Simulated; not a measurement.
# Ti2O4, a composed functional: a self-consistent calculation at fixed positions

Program: an electronic-structure code (development build), plane waves with its own PAW datasets. The cell is strained, with displaced atoms. It was generated, and needn't be a real material.

## Input

Lengths are in Å, energies in eV and positions fractional. Keys for the starting density, mixing and convergence are left out.

```yaml
crystal:
  lattice:
    - [4.48646, -0.124872, 0.035342]
    - [-0.124872, 4.51855, 0.037896]
    - [0.022773, 0.024419, 2.877863]
  atoms:
    - { symbol: Ti, position: [0.990797, 0.997536, 0.997656], spin: 1.0 }
    - { symbol: Ti, position: [0.496342, 0.508586, 0.486554], spin: 1.0 }
    - { symbol: O, position: [0.307478, 0.321038, 0.052407], spin: 0.0 }
    - { symbol: O, position: [0.227623, 0.79911, 0.557926], spin: 0.0 }
    - { symbol: O, position: [0.708777, 0.6806, 0.013856], spin: 0.0 }
    - { symbol: O, position: [0.778082, 0.202277, 0.472288], spin: 0.0 }
kpoints:
  mp_grid: { grid: [2, 2, 4], shift: [0, 0, 0] }
magnetization:
  spin_polarized: true
scf:
  occupations: { method: fermi_dirac }
hamiltonian:
  pseudopotentials: { kind: paw }
  xc: { preset: r2scan0, exx: 0.136 }
basis:
  ecutwfc: 500
```

## Result

The hybrid ran on the mesh above. Its free energy and density were then corrected to a 4×4×6 mesh, by adding the change that an r2SCAN run showed between the two meshes.

- Free energy: -7289.0897 eV per cell, -1214.8483 eV per atom (its zero depends on the PAW datasets)
- Valence electrons: 48
- k-points at the start of the run: 12
- Spin: collinear, with every site's spin moment under 0.01 μB

Electrons near each atom are the smooth valence density's integral over a sphere (radii in Å: Ti 1.40, O 0.95). The spheres may overlap, only waves up to 11 Å⁻¹ are summed, and the values aren't ionic charges.

| Atom | Electrons |
|---|---|
| Ti 1 | 11.86 |
| Ti 2 | 13.00 |
| O 3 | 5.93 |
| O 4 | 5.84 |
| O 5 | 5.95 |
| O 6 | 5.82 |

Long-wave Fourier components of the smooth valence density, as its integral over the cell times exp(-iG·r), in electrons:

| h k l | d, Å | Re | Im |
|---|---|---|---|
| 0 1 0 | 4.513 | -1.39 | 0.63 |
| 1 0 0 | 4.481 | -1.63 | 0.45 |
| 1 -1 0 | 3.272 | 15.9 | 0.60 |
| 1 1 0 | 3.095 | 16.8 | 0.51 |
| 0 0 1 | 2.877 | 0.13 | -1.52 |
| 0 1 1 | 2.446 | 3.60 | 1.70 |
| 1 0 1 | 2.439 | 9.52 | 1.84 |
| 0 1 -1 | 2.407 | 9.05 | -1.33 |
| 1 0 -1 | 2.403 | 7.06 | -0.59 |
| 0 2 0 | 2.256 | 0.60 | -0.33 |
| 2 0 0 | 2.240 | -1.56 | 1.73 |
| 1 -1 -1 | 2.161 | 11.5 | 1.69 |
| 1 -1 1 | 2.160 | 13.3 | -3.03 |
| 1 1 1 | 2.132 | -10.3 | 2.06 |

This state isn't known to be the ground state. A hybrid can settle in a wrong state on a partly filled d or f shell, so these values are doubtful.
